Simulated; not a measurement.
# Bi4FeS7Se, PBE: a self-consistent calculation at fixed positions

Program: an electronic-structure code (development build), plane waves with its own PAW datasets. The cell is a crystal's, with a point defect. It was generated, and needn't be a real material.

## Input

Lengths are in Å, energies in eV and positions fractional. Keys for the starting density, mixing and convergence are left out.

```yaml
crystal:
  lattice:
    - [0.061632, 4.202511, 0.040478]
    - [6.652719, -2.002145, -0.217304]
    - [3.428729, -0.071211, -11.827296]
  atoms:
    - { symbol: Bi, position: [0.120545, 0.22302, 0.073715] }
    - { symbol: Bi, position: [0.926378, 0.769771, 0.915652] }
    - { symbol: Bi, position: [0.304287, 0.603864, 0.354251] }
    - { symbol: Bi, position: [0.70042, 0.306813, 0.674254] }
    - { symbol: Fe, position: [0.97304, 0.982031, 0.513145] }
    - { symbol: S, position: [0.953398, 0.929609, 0.306565] }
    - { symbol: S, position: [0.073598, 0.040094, 0.692381] }
    - { symbol: S, position: [0.26357, 0.534972, 0.831475] }
    - { symbol: S, position: [0.744091, 0.498448, 0.14225] }
    - { symbol: S, position: [0.318805, 0.708178, 0.560875] }
    - { symbol: S, position: [0.638455, 0.271933, 0.445325] }
    - { symbol: S, position: [0.456921, 0.970013, 0.026083] }
    - { symbol: Se, position: [0.445593, 0.918036, 0.725687] }
kpoints:
  mp_grid: { grid: [5, 3, 2], shift: [0.5, 0.5, 0.0] }
magnetization:
  spin_polarized: false
scf:
  occupations: { method: fermi_dirac }
  lower_state_search: "off"
hamiltonian:
  pseudopotentials: { kind: paw }
  xc: pbe
basis:
  ecutwfc: 420
```

## Result

- Free energy: -65846.3423 eV per cell, -5065.1033 eV per atom (its zero depends on the PAW datasets)
- Energy extrapolated to zero smearing: -65846.2203 eV per cell
- Valence electrons: 134
- k-points at the start of the run: 16
- Spin: not polarised

Electrons near each atom are the smooth valence density's integral over a sphere (radii in Å: Bi 1.40, Fe 1.40, S 1.32, Se 1.40). The spheres may overlap, only waves up to 11 Å⁻¹ are summed, and the values aren't ionic charges.

| Atom | Electrons |
|---|---|
| Bi 1 | 12.53 |
| Bi 2 | 12.62 |
| Bi 3 | 12.51 |
| Bi 4 | 12.77 |
| Fe 5 | 15.14 |
| S 6 | 5.11 |
| S 7 | 5.92 |
| S 8 | 5.19 |
| S 9 | 5.08 |
| S 10 | 5.12 |
| S 11 | 5.11 |
| S 12 | 5.17 |
| Se 13 | 15.71 |

Long-wave Fourier components of the smooth valence density, as its integral over the cell times exp(-iG·r), in electrons:

| h k l | d, Å | Re | Im |
|---|---|---|---|
| 0 0 1 | 11.719 | -10.7 | 18.5 |
| 0 1 1 | 6.488 | -10.8 | 15.3 |
| 0 1 0 | 6.362 | 18.8 | 7.47 |
| 0 0 2 | 5.860 | 4.79 | -6.42 |
| 0 1 2 | 5.173 | -20.4 | -14.5 |
| 0 1 -1 | 4.986 | -3.77 | -16.3 |
| 1 0 0 | 4.030 | 9.49 | -6.40 |
| 1 -1 0 | 3.949 | 0.83 | 1.75 |
| 0 0 3 | 3.906 | 12.7 | -16.2 |
| 0 1 3 | 3.906 | -21.4 | -7.38 |
| 1 0 1 | 3.905 | -2.34 | -11.3 |
| 1 -1 -1 | 3.879 | -4.96 | 10.8 |
| 0 1 -2 | 3.772 | 31.7 | 8.37 |
| 1 0 -1 | 3.724 | 9.84 | 6.62 |

This state isn't known to be the ground state.
